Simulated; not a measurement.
# Na3F3O3Mo, PBE: a self-consistent calculation at fixed positions

Program: an electronic-structure code (development build), plane waves with its own PAW datasets. The cell matches entry 1532726 of the Crystallography Open Database, at 1.037 times its volume per atom.

## Input

Lengths are in Å, energies in eV and positions fractional. Keys for the starting density, mixing and convergence are left out.

```yaml
crystal:
  lattice:
    - [0.0, -3.253256, 4.680222]
    - [2.74888, -1.739925, -4.680222]
    - [5.909342, 0.0, 0.0]
  atoms:
    - { symbol: Na, position: [0.2275, 0.455, 0.3175] }
    - { symbol: F, position: [0.8246, 0.9566, 0.6908] }
    - { symbol: F, position: [0.3526, 0.1772, 0.6908] }
    - { symbol: F, position: [0.132, 0.4846, 0.6908] }
    - { symbol: O, position: [0.2542, 0.1548, 0.1533] }
    - { symbol: O, position: [0.6919, 0.9461, 0.1533] }
    - { symbol: O, position: [0.9006, 0.5925, 0.1533] }
    - { symbol: Mo, position: [0.0, 0.0, 0.0] }
    - { symbol: Na, position: [0.7349, 0.4698, 0.7953] }
    - { symbol: Na, position: [0.51, 0.02, 0.47] }
kpoints:
  mp_grid: { grid: [4, 5, 4], shift: [0.0, 0.0, 0.0] }
magnetization:
  spin_polarized: false
scf:
  occupations: { method: fermi_dirac }
  lower_state_search: "off"
hamiltonian:
  pseudopotentials: { kind: paw }
  xc: pbe
basis:
  ecutwfc: 420
```

## Result

- Free energy: -13551.3099 eV per cell, -1355.1310 eV per atom (its zero depends on the PAW datasets)
- Energy extrapolated to zero smearing: -13551.3099 eV per cell
- Valence electrons: 80
- k-points at the start of the run: 42
- Spin: not polarised

Electrons near each atom are the smooth valence density's integral over a sphere (radii in Å: Na 1.40, F 0.96, O 0.95, Mo 1.40). The spheres may overlap, only waves up to 11 Å⁻¹ are summed, and the values aren't ionic charges.

| Atom | Electrons |
|---|---|
| Na 1 | 8.35 |
| F 2 | 6.72 |
| F 3 | 6.72 |
| F 4 | 6.72 |
| O 5 | 5.70 |
| O 6 | 5.70 |
| O 7 | 5.70 |
| Mo 8 | 13.82 |
| Na 9 | 8.32 |
| Na 10 | 8.37 |

Long-wave Fourier components of the smooth valence density, as its integral over the cell times exp(-iG·r), in electrons:

| h k l | d, Å | Re | Im |
|---|---|---|---|
| 0 0 1 | 4.908 | 4.24 | 3.50 |
| 1 0 0 | 4.680 | 8.70 | -0.80 |
| 1 -1 0 | 4.680 | 8.70 | 0.80 |
| 0 1 1 | 4.680 | 8.70 | 0.80 |
| 0 1 0 | 4.100 | 8.57 | -8.61 |
| 1 0 1 | 4.100 | 8.57 | 8.61 |
| 1 -1 -1 | 4.100 | 8.57 | -8.61 |
| 1 -1 1 | 2.951 | 20.4 | -5.97 |
| 0 1 2 | 2.951 | 20.4 | -5.97 |
| 1 0 -1 | 2.951 | 20.4 | 5.97 |
| 1 1 1 | 2.850 | 14.9 | -1.95 |
| 1 -2 -1 | 2.850 | 14.9 | -1.95 |
| 2 -1 0 | 2.850 | 14.9 | 1.95 |
| 0 1 -1 | 2.529 | -1.21 | 4.53 |

This state isn't known to be the ground state.
